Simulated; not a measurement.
# B2La2N2Ni2, revPBE0: a self-consistent calculation at fixed positions

Program: an electronic-structure code (development build), plane waves with its own PAW datasets. The cell matches entry 1511203 of the Crystallography Open Database, at 1.010 times its volume per atom.

## Input

Lengths are in Å, energies in eV and positions fractional. Keys for the starting density, mixing and convergence are left out.

```yaml
crystal:
  lattice:
    - [3.741834, 0.0, 0.0]
    - [0.0, 3.741834, 0.0]
    - [0.0, 0.0, 7.664238]
  atoms:
    - { symbol: B, position: [0.75, 0.75, 0.44] }
    - { symbol: B, position: [0.25, 0.25, 0.56] }
    - { symbol: La, position: [0.25, 0.25, 0.17] }
    - { symbol: La, position: [0.75, 0.75, 0.83] }
    - { symbol: "N", position: [0.75, 0.75, 0.18] }
    - { symbol: "N", position: [0.25, 0.25, 0.82] }
    - { symbol: Ni, position: [0.75, 0.25, 0.5] }
    - { symbol: Ni, position: [0.25, 0.75, 0.5] }
kpoints:
  mp_grid: { grid: [3, 3, 2], shift: [0, 0, 0] }
magnetization:
  spin_polarized: false
scf:
  occupations: { method: fermi_dirac }
hamiltonian:
  pseudopotentials: { kind: paw }
  xc: revpbe0
basis:
  ecutwfc: 420
```

## Result

The hybrid ran on the mesh above. Its free energy and density were then corrected to a 5×5×3 mesh, by adding the change that a revPBE run showed between the two meshes.

- Free energy: -25284.9490 eV per cell, -3160.6186 eV per atom (its zero depends on the PAW datasets)
- Valence electrons: 74
- k-points at the start of the run: 6
- Spin: not polarised

Electrons near each atom are the smooth valence density's integral over a sphere (radii in Å: B 1.15, La 1.40, N 1.02, Ni 1.38). The spheres may overlap, only waves up to 11 Å⁻¹ are summed, and the values aren't ionic charges.

| Atom | Electrons |
|---|---|
| B 1 | 3.15 |
| B 2 | 3.15 |
| La 3 | 8.24 |
| La 4 | 8.24 |
| N 5 | 4.72 |
| N 6 | 4.72 |
| Ni 7 | 18.69 |
| Ni 8 | 18.69 |

Long-wave Fourier components of the smooth valence density, as its integral over the cell times exp(-iG·r), in electrons:

| h k l | d, Å | Re | Im |
|---|---|---|---|
| 0 0 1 | 7.664 | -26.4 | 0.00 |
| 0 0 2 | 3.832 | 21.6 | 0.00 |
| 0 1 1 | 3.362 | -0.40 | 0.00 |
| 0 1 -1 | 3.362 | 0.40 | 0.00 |
| 1 0 1 | 3.362 | -0.40 | 0.00 |
| 1 0 -1 | 3.362 | 0.40 | 0.00 |
| 0 1 2 | 2.677 | -1.96 | 0.00 |
| 0 1 -2 | 2.677 | 1.96 | 0.00 |
| 1 0 2 | 2.677 | -1.96 | 0.00 |
| 1 0 -2 | 2.677 | 1.96 | 0.00 |
| 1 1 0 | 2.646 | 11.0 | 0.00 |
| 1 -1 0 | 2.646 | -11.0 | 0.00 |
| 0 0 3 | 2.555 | -37.9 | 0.00 |
| 1 1 1 | 2.501 | -28.2 | 0.00 |

This state isn't known to be the ground state.
